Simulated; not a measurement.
# SbF4N2, r2SCAN: a self-consistent calculation at fixed positions

Program: an electronic-structure code (development build), plane waves with its own PAW datasets. The system is an isolated atom, molecule or cluster in a periodic box.

## Input

Lengths are in Å, energies in eV and positions fractional. Keys for the starting density, mixing and convergence are left out.

```yaml
crystal:
  lattice:
    - [11.415174, 0.0, 0.0]
    - [0.0, 11.415174, 0.0]
    - [0.0, 0.0, 11.415174]
  atoms:
    - { symbol: Sb, position: [0.5, 0.5, 0.5] }
    - { symbol: F, position: [0.664564828, 0.5, 0.5] }
    - { symbol: F, position: [0.5, 0.664564828, 0.5] }
    - { symbol: F, position: [0.335435172, 0.5, 0.5] }
    - { symbol: F, position: [0.5, 0.335435172, 0.5] }
    - { symbol: "N", position: [0.5, 0.5, 0.65247052] }
    - { symbol: "N", position: [0.5, 0.5, 0.34752948] }
kpoints:
  mp_grid: { grid: [1, 1, 1], shift: [0.0, 0.0, 0.0] }
magnetization:
  spin_polarized: false
scf:
  occupations: { method: fermi_dirac }
  lower_state_search: "off"
hamiltonian:
  pseudopotentials: { kind: paw }
  xc: r2scan
basis:
  ecutwfc: 500
```

## Result

- Free energy: -10491.0231 eV per cell, -1498.7176 eV per atom (its zero depends on the PAW datasets)
- Energy extrapolated to zero smearing: -10490.8789 eV per cell
- Valence electrons: 53
- k-points at the start of the run: 1
- Spin: not polarised

Electrons near each atom are the smooth valence density's integral over a sphere (radii in Å: Sb 1.40, F 0.96, N 1.02). The spheres may overlap, only waves up to 11 Å⁻¹ are summed, and the values aren't ionic charges.

| Atom | Electrons |
|---|---|
| Sb 1 | 15.43 |
| F 2 | 6.71 |
| F 3 | 6.71 |
| F 4 | 6.71 |
| F 5 | 6.71 |
| N 6 | 4.56 |
| N 7 | 4.56 |

Long-wave Fourier components of the smooth valence density, as its integral over the cell times exp(-iG·r), in electrons:

| h k l | d, Å | Re | Im |
|---|---|---|---|
| 0 0 1 | 11.415 | -47.3 | 0.00 |
| 0 1 0 | 11.415 | -44.6 | 0.00 |
| 1 0 0 | 11.415 | -44.6 | 0.00 |
| 0 1 1 | 8.072 | 39.3 | 0.00 |
| 0 1 -1 | 8.072 | 39.3 | 0.00 |
| 1 0 1 | 8.072 | 39.3 | 0.00 |
| 1 0 -1 | 8.072 | 39.3 | 0.00 |
| 1 1 0 | 8.072 | 36.5 | 0.00 |
| 1 -1 0 | 8.072 | 36.5 | 0.00 |
| 1 1 1 | 6.591 | -31.6 | 0.00 |
| 1 1 -1 | 6.591 | -31.6 | 0.00 |
| 1 -1 1 | 6.591 | -31.6 | 0.00 |
| 1 -1 -1 | 6.591 | -31.6 | 0.00 |
| 0 0 2 | 5.708 | 35.6 | 0.00 |

This state isn't known to be the ground state.
